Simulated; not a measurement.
# PbOLu3, a composed functional: a self-consistent calculation at fixed positions

Program: an electronic-structure code (development build), plane waves with its own PAW datasets. The cell is a known structure type with other elements put in, then strained and with its atoms displaced. It was generated, and needn't be a real material.

## Input

Lengths are in Å, energies in eV and positions fractional. Keys for the starting density, mixing and convergence are left out.

```yaml
crystal:
  lattice:
    - [4.937921, 0.064629, -0.105616]
    - [0.064629, 4.754144, 0.010916]
    - [-0.105616, 0.010916, 4.963966]
  atoms:
    - { symbol: Pb, position: [0.989399, 0.014754, 0.011047] }
    - { symbol: O, position: [0.460088, 0.45365, 0.528314] }
    - { symbol: Lu, position: [0.005169, 0.459009, 0.45693] }
    - { symbol: Lu, position: [0.517582, 0.947122, 0.47901] }
    - { symbol: Lu, position: [0.480536, 0.498871, 0.016695] }
kpoints:
  mp_grid: { grid: [4, 4, 4], shift: [0.0, 0.5, 0.0] }
magnetization:
  spin_polarized: false
scf:
  occupations: { method: fermi_dirac, width: 0.0386 }
  lower_state_search: "off"
hamiltonian:
  pseudopotentials: { kind: paw }
  xc: { exchange: rpw86, correlation: pbe }
basis:
  ecutwfc: 420
```

## Result

- Free energy: -56974.4916 eV per cell, -11394.8983 eV per atom (its zero depends on the PAW datasets)
- Energy extrapolated to zero smearing: -56974.4758 eV per cell
- Valence electrons: 95
- k-points at the start of the run: 32
- Spin: not polarised

Electrons near each atom are the smooth valence density's integral over a sphere (radii in Å: Pb 1.40, O 0.95, Lu 1.40). The spheres may overlap, only waves up to 11 Å⁻¹ are summed, and the values aren't ionic charges.

| Atom | Electrons |
|---|---|
| Pb 1 | 12.12 |
| O 2 | 5.65 |
| Lu 3 | 22.93 |
| Lu 4 | 22.91 |
| Lu 5 | 22.88 |

Long-wave Fourier components of the smooth valence density, as its integral over the cell times exp(-iG·r), in electrons:

| h k l | d, Å | Re | Im |
|---|---|---|---|
| 0 0 1 | 4.960 | -14.8 | -10.6 |
| 1 0 0 | 4.933 | -15.3 | -1.51 |
| 0 1 0 | 4.753 | -15.9 | -1.12 |
| 1 0 -1 | 3.575 | -4.86 | 0.07 |
| 1 1 0 | 3.470 | -5.10 | -3.57 |
| 0 1 1 | 3.441 | -5.70 | 2.03 |
| 1 0 1 | 3.425 | -4.56 | -3.93 |
| 0 1 -1 | 3.423 | -5.19 | -4.02 |
| 1 -1 0 | 3.378 | -2.78 | 16.3 |
| 1 1 -1 | 2.879 | 53.6 | 2.00 |
| 1 -1 -1 | 2.836 | 46.6 | -13.2 |
| 1 1 1 | 2.809 | 49.3 | 11.8 |
| 1 -1 1 | 2.750 | 50.5 | -3.59 |
| 0 0 2 | 2.480 | 51.9 | 6.41 |

This state isn't known to be the ground state.
